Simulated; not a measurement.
# Nb3Ga6, PBE: a self-consistent calculation at fixed positions

Program: an electronic-structure code (development build), plane waves with its own PAW datasets. The cell is a known structure type with other elements put in, then strained and with its atoms displaced. It was generated, and needn't be a real material.

## Input

Lengths are in Å, energies in eV and positions fractional. Keys for the starting density, mixing and convergence are left out.

```yaml
crystal:
  lattice:
    - [4.857245, 0.091772, 0.028506]
    - [-2.349145, 4.181906, 0.08691]
    - [0.039149, 0.160426, 6.499898]
  atoms:
    - { symbol: Nb, position: [0.516137, 0.006771, 0.001212] }
    - { symbol: Nb, position: [0.487006, 0.492296, 0.661905] }
    - { symbol: Nb, position: [0.998129, 0.50435, 0.327677] }
    - { symbol: Ga, position: [0.160548, 0.312491, 0.984256] }
    - { symbol: Ga, position: [0.835105, 0.156741, 0.656777] }
    - { symbol: Ga, position: [0.686358, 0.84786, 0.323714] }
    - { symbol: Ga, position: [0.836083, 0.692216, 0.998096] }
    - { symbol: Ga, position: [0.171187, 0.839063, 0.659669] }
    - { symbol: Ga, position: [0.317542, 0.159691, 0.341594] }
kpoints:
  mp_grid: { grid: [4, 4, 3], shift: [0.5, 0.5, 0.5] }
magnetization:
  spin_polarized: false
scf:
  occupations: { method: fermi_dirac }
  lower_state_search: "off"
hamiltonian:
  pseudopotentials: { kind: paw }
  xc: pbe
basis:
  ecutwfc: 420
```

## Result

- Free energy: -36354.2392 eV per cell, -4039.3599 eV per atom (its zero depends on the PAW datasets)
- Energy extrapolated to zero smearing: -36354.1157 eV per cell
- Valence electrons: 117
- k-points at the start of the run: 24
- Spin: not polarised

Electrons near each atom are the smooth valence density's integral over a sphere (radii in Å: Nb 1.40, Ga 1.40). The spheres may overlap, only waves up to 11 Å⁻¹ are summed, and the values aren't ionic charges.

| Atom | Electrons |
|---|---|
| Nb 1 | 11.58 |
| Nb 2 | 11.59 |
| Nb 3 | 11.57 |
| Ga 4 | 12.53 |
| Ga 5 | 12.55 |
| Ga 6 | 12.61 |
| Ga 7 | 12.52 |
| Ga 8 | 12.50 |
| Ga 9 | 12.52 |

Long-wave Fourier components of the smooth valence density, as its integral over the cell times exp(-iG·r), in electrons:

| h k l | d, Å | Re | Im |
|---|---|---|---|
| 0 0 1 | 6.494 | -0.97 | 0.18 |
| 1 0 0 | 4.278 | 3.88 | 0.31 |
| 0 1 0 | 4.222 | 6.27 | -0.61 |
| 1 -1 0 | 4.142 | 5.07 | 1.27 |
| 1 0 1 | 3.629 | 3.60 | 3.75 |
| 0 1 1 | 3.620 | -1.02 | 0.09 |
| 1 0 -1 | 3.518 | -0.81 | 0.33 |
| 1 -1 -1 | 3.516 | 3.86 | 3.53 |
| 1 -1 1 | 3.469 | 2.30 | -1.17 |
| 0 1 -1 | 3.464 | -4.00 | 1.70 |
| 0 0 2 | 3.247 | 1.48 | 0.38 |
| 0 1 2 | 2.636 | -1.10 | -2.26 |
| 1 0 2 | 2.629 | 3.94 | -2.64 |
| 1 -1 -2 | 2.574 | 3.35 | -7.05 |

This state isn't known to be the ground state.
